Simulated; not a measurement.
# Pd3Lu, r2SCAN: a self-consistent calculation at fixed positions

Program: an electronic-structure code (development build), plane waves with its own PAW datasets. The cell is a known structure type with other elements put in, then strained and with its atoms displaced. It was generated, and needn't be a real material.

## Input

Lengths are in Å, energies in eV and positions fractional. Keys for the starting density, mixing and convergence are left out.

```yaml
crystal:
  lattice:
    - [4.062304, -0.000301, 0.001417]
    - [-0.000301, 4.118739, -0.026395]
    - [0.001417, -0.026395, 3.984911]
  atoms:
    - { symbol: Pd, position: [0.006134, 0.526731, 0.517051] }
    - { symbol: Pd, position: [0.494624, 0.044832, 0.487286] }
    - { symbol: Pd, position: [0.477193, 0.513372, 0.979473] }
    - { symbol: Lu, position: [0.009632, 0.994105, 0.000715] }
kpoints:
  mp_grid: { grid: [5, 5, 5], shift: [0.5, 0.5, 0.5] }
magnetization:
  spin_polarized: false
scf:
  occupations: { method: cold, width: 0.0191 }
  lower_state_search: "off"
hamiltonian:
  pseudopotentials: { kind: paw }
  xc: r2scan
basis:
  ecutwfc: 500
```

## Result

- Free energy: -35704.4002 eV per cell, -8926.1000 eV per atom (its zero depends on the PAW datasets)
- Energy extrapolated to zero smearing: -35704.4000 eV per cell
- Valence electrons: 79
- k-points at the start of the run: 63
- Spin: not polarised

Electrons near each atom are the smooth valence density's integral over a sphere (radii in Å: Pd 1.40, Lu 1.40). The spheres may overlap, only waves up to 11 Å⁻¹ are summed, and the values aren't ionic charges.

| Atom | Electrons |
|---|---|
| Pd 1 | 17.43 |
| Pd 2 | 17.42 |
| Pd 3 | 17.44 |
| Lu 4 | 23.05 |

Long-wave Fourier components of the smooth valence density, as the integral over the cell of the density times exp(-iG·r), in electrons:

| h k l | d, Å | Re | Im |
|---|---|---|---|
| 0 1 0 | 4.119 | 5.46 | 0.39 |
| 1 0 0 | 4.062 | 5.87 | -4.26 |
| 0 0 1 | 3.985 | 5.75 | 2.08 |
| 1 -1 0 | 2.892 | 5.76 | -4.08 |
| 1 1 0 | 2.892 | 6.03 | 5.39 |
| 0 1 -1 | 2.883 | 6.42 | 6.41 |
| 1 0 1 | 2.846 | 5.88 | -1.20 |
| 0 1 1 | 2.845 | 5.26 | -0.77 |
| 1 0 -1 | 2.844 | 5.44 | -2.41 |
| 1 -1 1 | 2.352 | 40.8 | 5.48 |
| 1 1 -1 | 2.350 | 41.5 | -4.78 |
| 1 1 1 | 2.331 | 41.0 | -3.03 |
| 1 -1 -1 | 2.330 | 41.1 | 3.82 |
| 0 2 0 | 2.059 | 34.4 | -7.04 |

This state isn't known to be the ground state.
